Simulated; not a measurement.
# F6TiRb2K, a composed functional: a self-consistent calculation at fixed positions

Program: an electronic-structure code (development build), plane waves with its own PAW datasets. The cell matches entry 1540114 of the Crystallography Open Database, at 1.012 times its volume per atom.

## Input

Lengths are in Å, energies in eV and positions fractional. Keys for the starting density, mixing and convergence are left out.

```yaml
crystal:
  lattice:
    - [0.0, 4.47290438, 4.47290438]
    - [4.47290438, 0.0, 4.47290438]
    - [4.47290438, 4.47290438, 0.0]
  atoms:
    - { symbol: F, position: [0.7807, 0.2193, 0.2193] }
    - { symbol: F, position: [0.2193, 0.7807, 0.2193] }
    - { symbol: F, position: [0.2193, 0.7807, 0.7807] }
    - { symbol: F, position: [0.7807, 0.2193, 0.7807] }
    - { symbol: F, position: [0.2193, 0.2193, 0.7807] }
    - { symbol: F, position: [0.7807, 0.7807, 0.2193] }
    - { symbol: Ti, position: [0.0, 0.0, 0.0], spin: 1.0 }
    - { symbol: Rb, position: [0.25, 0.25, 0.25] }
    - { symbol: Rb, position: [0.75, 0.75, 0.75] }
    - { symbol: K, position: [0.5, 0.5, 0.5] }
kpoints:
  mp_grid: { grid: [4, 4, 4], shift: [0.0, 0.0, 0.0] }
magnetization:
  spin_polarized: true
scf:
  occupations: { method: fermi_dirac }
hamiltonian:
  pseudopotentials: { kind: paw }
  xc:
    exchange: { pbe: { weight: 1.0, kappa: 0.472, mu: 0.2 } }
    correlation: { lda: 1.0 }
basis:
  ecutwfc: 420
```

## Result

- Free energy: -15541.1578 eV per cell, -1554.1158 eV per atom (its zero depends on the PAW datasets)
- Energy extrapolated to zero smearing: -15541.0636 eV per cell
- Valence electrons: 81
- k-points at the start of the run: 8
- Spin: collinear
- Total spin moment of the cell: about 1.0 μB

Electrons near each atom are the smooth valence density's integral over a sphere (radii in Å: F 0.96, Ti 1.40, Rb 1.40, K 1.40). The spheres may overlap, only waves up to 11 Å⁻¹ are summed, and the values aren't ionic charges. The spin moments are the program's own, from other spheres that don't overlap.

| Atom | Electrons | Spin moment, μB |
|---|---|---|
| F 1 | 6.73 | 0.01 |
| F 2 | 6.73 | 0.01 |
| F 3 | 6.73 | 0.01 |
| F 4 | 6.73 | 0.01 |
| F 5 | 6.73 | 0.01 |
| F 6 | 6.73 | 0.01 |
| Ti 7 | 11.73 | 0.70 |
| Rb 8 | 7.44 | 0.00 |
| Rb 9 | 7.44 | 0.00 |
| K 10 | 7.93 | 0.00 |

Long-wave Fourier components of the smooth valence density, as its integral over the cell times exp(-iG·r), in electrons:

| h k l | d, Å | Re | Im |
|---|---|---|---|
| 0 0 1 | 5.165 | 10.1 | 0.00 |
| 0 1 0 | 5.165 | 10.1 | 0.00 |
| 1 0 0 | 5.165 | 10.1 | 0.00 |
| 1 1 1 | 5.165 | 10.1 | 0.00 |
| 0 1 1 | 4.473 | 17.4 | 0.00 |
| 1 0 1 | 4.473 | 17.4 | 0.00 |
| 1 1 0 | 4.473 | 17.4 | 0.00 |
| 0 1 -1 | 3.163 | 12.0 | 0.00 |
| 1 0 -1 | 3.163 | 12.0 | 0.00 |
| 1 1 2 | 3.163 | 12.0 | 0.00 |
| 1 -1 0 | 3.163 | 12.0 | 0.00 |
| 1 2 1 | 3.163 | 12.0 | 0.00 |
| 2 1 1 | 3.163 | 12.0 | 0.00 |
| 1 1 -1 | 2.697 | 0.36 | 0.00 |

This state isn't known to be the ground state.
